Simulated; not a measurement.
# Si4V12, PBE: a self-consistent calculation at fixed positions

Program: an electronic-structure code (development build), plane waves with its own PAW datasets. The cell matches entry 4031774 of the Crystallography Open Database, at 1.000 times its volume per atom.

## Input

Lengths are in Å, energies in eV and positions fractional. Keys for the starting density, mixing and convergence are left out.

```yaml
crystal:
  lattice:
    - [4.73867188, 0.0, 0.0]
    - [0.0, 4.73867188, 0.0]
    - [0.0, 0.0, 9.47734375]
  atoms:
    - { symbol: Si, position: [0.0, 0.0, 0.0] }
    - { symbol: Si, position: [0.0, 0.0, 0.5] }
    - { symbol: Si, position: [0.5, 0.5, 0.25] }
    - { symbol: Si, position: [0.5, 0.5, 0.75] }
    - { symbol: V, position: [0.25, 0.0, 0.25] }
    - { symbol: V, position: [0.25, 0.0, 0.75] }
    - { symbol: V, position: [0.5, 0.75, 0.0] }
    - { symbol: V, position: [0.5, 0.75, 0.5] }
    - { symbol: V, position: [0.75, 0.0, 0.25] }
    - { symbol: V, position: [0.75, 0.0, 0.75] }
    - { symbol: V, position: [0.5, 0.25, 0.0] }
    - { symbol: V, position: [0.5, 0.25, 0.5] }
    - { symbol: V, position: [0.0, 0.5, 0.375] }
    - { symbol: V, position: [0.0, 0.5, 0.875] }
    - { symbol: V, position: [0.0, 0.5, 0.125] }
    - { symbol: V, position: [0.0, 0.5, 0.625] }
kpoints:
  mp_grid: { grid: [4, 4, 2], shift: [0.5, 0.5, 0.5] }
magnetization:
  spin_polarized: false
scf:
  occupations: { method: fermi_dirac }
hamiltonian:
  pseudopotentials: { kind: paw }
  xc: pbe
basis:
  ecutwfc: 420
```

## Result

- Free energy: -37499.9439 eV per cell, -2343.7465 eV per atom (its zero depends on the PAW datasets)
- Energy extrapolated to zero smearing: -37499.5719 eV per cell
- Valence electrons: 172
- k-points at the start of the run: 3
- Spin: not polarised

Electrons near each atom are the smooth valence density's integral over a sphere (radii in Å: Si 1.40, V 1.40). The spheres may overlap, only waves up to 11 Å⁻¹ are summed, and the values aren't ionic charges.

| Atom | Electrons |
|---|---|
| Si 1 | 3.75 |
| Si 2 | 3.75 |
| Si 3 | 3.75 |
| Si 4 | 3.75 |
| V 5 | 12.54 |
| V 6 | 12.54 |
| V 7 | 12.54 |
| V 8 | 12.54 |
| V 9 | 12.54 |
| V 10 | 12.54 |
| V 11 | 12.54 |
| V 12 | 12.54 |
| V 13 | 12.54 |
| V 14 | 12.54 |
| V 15 | 12.54 |
| V 16 | 12.54 |

Long-wave Fourier components of the smooth valence density, as its integral over the cell times exp(-iG·r), in electrons:

| h k l | d, Å | Re | Im |
|---|---|---|---|
| 1 1 0 | 3.351 | -30.4 | 0.00 |
| 1 -1 0 | 3.351 | -30.4 | 0.00 |
| 0 1 2 | 3.351 | -30.4 | 0.00 |
| 0 1 -2 | 3.351 | -30.4 | 0.00 |
| 1 0 2 | 3.351 | -30.4 | 0.00 |
| 1 0 -2 | 3.351 | -30.4 | 0.00 |
| 0 2 0 | 2.369 | 29.0 | 0.00 |
| 2 0 0 | 2.369 | 29.0 | 0.00 |
| 0 0 4 | 2.369 | 29.0 | 0.00 |
| 1 2 0 | 2.119 | 48.3 | 0.00 |
| 1 -2 0 | 2.119 | 48.3 | 0.00 |
| 2 1 0 | 2.119 | -48.3 | 0.00 |
| 2 -1 0 | 2.119 | -48.3 | 0.00 |
| 0 2 2 | 2.119 | -48.3 | 0.00 |

This state isn't known to be the ground state.
